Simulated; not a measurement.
# H8Ca2Ti3, RPBE: a self-consistent calculation at fixed positions

Program: an electronic-structure code (development build), plane waves with its own PAW datasets. The cell is a known structure type with other elements put in, then strained and with its atoms displaced. It was generated, and needn't be a real material.

## Input

Lengths are in Å, energies in eV and positions fractional. Keys for the starting density, mixing and convergence are left out.

```yaml
crystal:
  lattice:
    - [5.42841, -0.058739, 0.103993]
    - [-2.765075, 4.680528, -0.132041]
    - [-2.630452, 1.490246, 5.05597]
  atoms:
    - { symbol: H, position: [0.447444, 0.616271, 0.261461] }
    - { symbol: H, position: [0.08447, 0.894671, 0.760481] }
    - { symbol: H, position: [0.060508, 0.354973, 0.788203] }
    - { symbol: H, position: [0.558314, 0.893396, 0.768756] }
    - { symbol: Ca, position: [0.191787, 0.864508, 0.472002] }
    - { symbol: Ca, position: [0.884737, 0.135442, 0.527817] }
    - { symbol: H, position: [0.578647, 0.409637, 0.808818] }
    - { symbol: H, position: [0.860648, 0.580361, 0.176502] }
    - { symbol: H, position: [0.387822, 0.057066, 0.231997] }
    - { symbol: H, position: [0.901939, 0.060194, 0.217569] }
    - { symbol: Ti, position: [0.415684, 0.944986, 0.027805] }
    - { symbol: Ti, position: [0.027267, 0.507087, 0.036467] }
    - { symbol: Ti, position: [0.480604, 0.566533, 0.99011] }
kpoints:
  mp_grid: { grid: [4, 4, 4], shift: [0.0, 0.0, 0.0] }
magnetization:
  spin_polarized: false
scf:
  occupations: { method: tetrahedron }
  lower_state_search: "off"
hamiltonian:
  pseudopotentials: { kind: paw }
  xc: rpbe
basis:
  ecutwfc: 420
```

## Result

- Free energy: -11280.1962 eV per cell, -867.7074 eV per atom (its zero depends on the PAW datasets)
- Valence electrons: 64
- k-points at the start of the run: 36
- Spin: not polarised

Electrons near each atom are the smooth valence density's integral over a sphere (radii in Å: H 0.66, Ca 1.40, Ti 1.40). The spheres may overlap, only waves up to 11 Å⁻¹ are summed, and the values aren't ionic charges.

| Atom | Electrons |
|---|---|
| H 1 | 0.73 |
| H 2 | 0.79 |
| H 3 | 0.70 |
| H 4 | 0.78 |
| Ca 5 | 8.85 |
| Ca 6 | 8.75 |
| H 7 | 0.65 |
| H 8 | 0.75 |
| H 9 | 0.79 |
| H 10 | 0.70 |
| Ti 11 | 11.64 |
| Ti 12 | 11.44 |
| Ti 13 | 11.41 |

Long-wave Fourier components of the smooth valence density, as its integral over the cell times exp(-iG·r), in electrons:

| h k l | d, Å | Re | Im |
|---|---|---|---|
| 0 0 1 | 5.130 | 15.3 | -3.38 |
| 0 1 0 | 4.492 | 0.96 | 7.89 |
| 1 0 0 | 4.465 | -0.25 | -9.37 |
| 1 -1 -1 | 4.457 | -3.87 | -1.53 |
| 1 -1 0 | 4.122 | -13.1 | 4.89 |
| 1 0 -1 | 3.948 | -12.3 | -4.24 |
| 0 1 1 | 3.920 | -15.0 | 6.63 |
| 0 1 -1 | 3.014 | -16.8 | 5.80 |
| 1 0 1 | 2.986 | -14.6 | -4.34 |
| 1 -1 -2 | 2.913 | -12.1 | -1.98 |
| 1 -2 -1 | 2.715 | 5.57 | -5.69 |
| 2 -1 -1 | 2.712 | 1.13 | -2.36 |
| 1 1 0 | 2.667 | 5.89 | -9.07 |
| 1 -1 1 | 2.641 | -6.96 | 5.43 |

This state isn't known to be the ground state.
